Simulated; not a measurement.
# Al2LuGe2, a composed functional: a self-consistent calculation at fixed positions

Program: an electronic-structure code (development build), plane waves with its own PAW datasets. The cell is disordered. It was generated, and needn't be a real material.

## Input

Lengths are in Å, energies in eV and positions fractional. Keys for the starting density, mixing and convergence are left out.

```yaml
crystal:
  lattice:
    - [5.048299, 0.090212, 0.530919]
    - [0.804219, 4.969482, 0.524517]
    - [-0.261003, 0.412527, 4.050127]
  atoms:
    - { symbol: Al, position: [0.439412, 0.292634, 0.886466] }
    - { symbol: Al, position: [0.461239, 0.569332, 0.311923] }
    - { symbol: Lu, position: [0.131646, 0.061399, 0.471251] }
    - { symbol: Ge, position: [0.870175, 0.578047, 0.63571] }
    - { symbol: Ge, position: [0.784255, 0.873578, 0.05887] }
kpoints:
  mp_grid: { grid: [4, 4, 5], shift: [0.5, 0.5, 0.5] }
magnetization:
  spin_polarized: false
scf:
  occupations: { method: fermi_dirac, width: 0.0922 }
  lower_state_search: "off"
hamiltonian:
  pseudopotentials: { kind: paw }
  xc: { exchange: r2scan, correlation: pbe }
basis:
  ecutwfc: 500
```

## Result

- Free energy: -24426.2757 eV per cell, -4885.2551 eV per atom (its zero depends on the PAW datasets)
- Energy extrapolated to zero smearing: -24426.2420 eV per cell
- Valence electrons: 59
- k-points at the start of the run: 40
- Spin: not polarised

Electrons near each atom are the smooth valence density's integral over a sphere (radii in Å: Al 1.40, Lu 1.40, Ge 1.40). The spheres may overlap, only waves up to 11 Å⁻¹ are summed, and the values aren't ionic charges.

| Atom | Electrons |
|---|---|
| Al 1 | 2.29 |
| Al 2 | 2.32 |
| Lu 3 | 22.85 |
| Ge 4 | 13.10 |
| Ge 5 | 13.21 |

Long-wave Fourier components of the smooth valence density, as its integral over the cell times exp(-iG·r), in electrons:

| h k l | d, Å | Re | Im |
|---|---|---|---|
| 1 0 0 | 4.988 | 21.9 | 3.69 |
| 0 1 0 | 4.885 | 15.5 | 5.23 |
| 0 0 1 | 4.003 | -15.9 | 0.49 |
| 1 1 0 | 3.858 | -8.64 | -11.5 |
| 0 1 1 | 3.428 | -5.06 | -2.33 |
| 1 -1 0 | 3.210 | 23.0 | -12.1 |
| 1 0 1 | 3.132 | -18.7 | 19.3 |
| 1 0 -1 | 3.112 | -10.1 | 14.4 |
| 1 1 1 | 3.019 | -3.02 | 19.2 |
| 0 1 -1 | 2.846 | -1.81 | 20.3 |
| 1 -1 -1 | 2.664 | -12.7 | 23.9 |
| 1 1 -1 | 2.587 | -6.59 | 29.1 |
| 2 0 0 | 2.494 | -9.29 | -2.84 |
| 0 2 0 | 2.442 | 15.2 | -8.92 |

This state isn't known to be the ground state.
